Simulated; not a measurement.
# Ge2O10Li2Nb2, PBE: a self-consistent calculation at fixed positions

Program: an electronic-structure code (development build), plane waves with its own PAW datasets. The cell is a known structure type with other elements put in, at an estimated volume. It was generated, and needn't be a real material.

## Input

Lengths are in Å, energies in eV and positions fractional. Keys for the starting density, mixing and convergence are left out.

```yaml
crystal:
  lattice:
    - [3.763103, 4.031364, 0.0]
    - [3.763103, -4.031364, 0.0]
    - [3.672667, 0.0, -6.478219]
  atoms:
    - { symbol: Ge, position: [0.3603, 0.6397, 0.75] }
    - { symbol: Ge, position: [0.6397, 0.3603, 0.25] }
    - { symbol: O, position: [0.7018, 0.6972, 0.6474] }
    - { symbol: O, position: [0.3028, 0.2982, 0.8526] }
    - { symbol: O, position: [0.2982, 0.3028, 0.3526] }
    - { symbol: O, position: [0.6972, 0.7018, 0.1474] }
    - { symbol: O, position: [0.2398, 0.7666, 0.9359] }
    - { symbol: O, position: [0.2334, 0.7602, 0.5641] }
    - { symbol: O, position: [0.7602, 0.2334, 0.0641] }
    - { symbol: O, position: [0.7666, 0.2398, 0.4359] }
    - { symbol: O, position: [0.0688, 0.9312, 0.25] }
    - { symbol: O, position: [0.9312, 0.0688, 0.75] }
    - { symbol: Li, position: [0.292, 0.708, 0.25] }
    - { symbol: Li, position: [0.708, 0.292, 0.75] }
    - { symbol: Nb, position: [0.0, 0.0, 0.0], spin: 1.0 }
    - { symbol: Nb, position: [0.0, 0.0, 0.5], spin: 1.0 }
kpoints:
  mp_grid: { grid: [4, 4, 3], shift: [0.0, 0.0, 0.0] }
magnetization:
  spin_polarized: true
scf:
  occupations: { method: fermi_dirac }
hamiltonian:
  pseudopotentials: { kind: paw }
  xc: pbe
basis:
  ecutwfc: 420
```

## Result

- Free energy: -23788.4770 eV per cell, -1486.7798 eV per atom (its zero depends on the PAW datasets)
- Energy extrapolated to zero smearing: -23788.4770 eV per cell
- Valence electrons: 120
- k-points at the start of the run: 17
- Spin: collinear, with every site's spin moment under 0.01 μB

Electrons near each atom are the smooth valence density's integral over a sphere (radii in Å: Ge 1.40, O 0.95, Li 1.40, Nb 1.40). The spheres may overlap, only waves up to 11 Å⁻¹ are summed, and the values aren't ionic charges.

| Atom | Electrons |
|---|---|
| Ge 1 | 15.31 |
| Ge 2 | 15.31 |
| O 3 | 5.83 |
| O 4 | 5.83 |
| O 5 | 5.83 |
| O 6 | 5.83 |
| O 7 | 5.83 |
| O 8 | 5.83 |
| O 9 | 5.83 |
| O 10 | 5.83 |
| O 11 | 5.84 |
| O 12 | 5.84 |
| Li 13 | 3.36 |
| Li 14 | 3.36 |
| Nb 15 | 12.16 |
| Nb 16 | 12.16 |

Long-wave Fourier components of the smooth valence density, as its integral over the cell times exp(-iG·r), in electrons:

| h k l | d, Å | Re | Im |
|---|---|---|---|
| 0 1 0 | 5.083 | 8.29 | 0.00 |
| 1 0 0 | 5.083 | 8.29 | 0.00 |
| 0 1 1 | 5.045 | -16.8 | 0.00 |
| 1 0 1 | 5.045 | 16.8 | 0.00 |
| 1 -1 0 | 4.031 | 16.5 | 0.00 |
| 1 -1 1 | 3.423 | -23.5 | 0.00 |
| 1 -1 -1 | 3.423 | 23.5 | 0.00 |
| 0 1 -1 | 3.414 | 15.6 | 0.00 |
| 1 0 -1 | 3.414 | -15.6 | 0.00 |
| 0 1 2 | 3.380 | 40.3 | 0.00 |
| 1 0 2 | 3.380 | 40.3 | 0.00 |
| 1 1 0 | 3.274 | 51.1 | 0.00 |
| 0 0 2 | 3.239 | -11.0 | 0.00 |
| 1 1 2 | 3.234 | -11.7 | 0.00 |

This state isn't known to be the ground state.
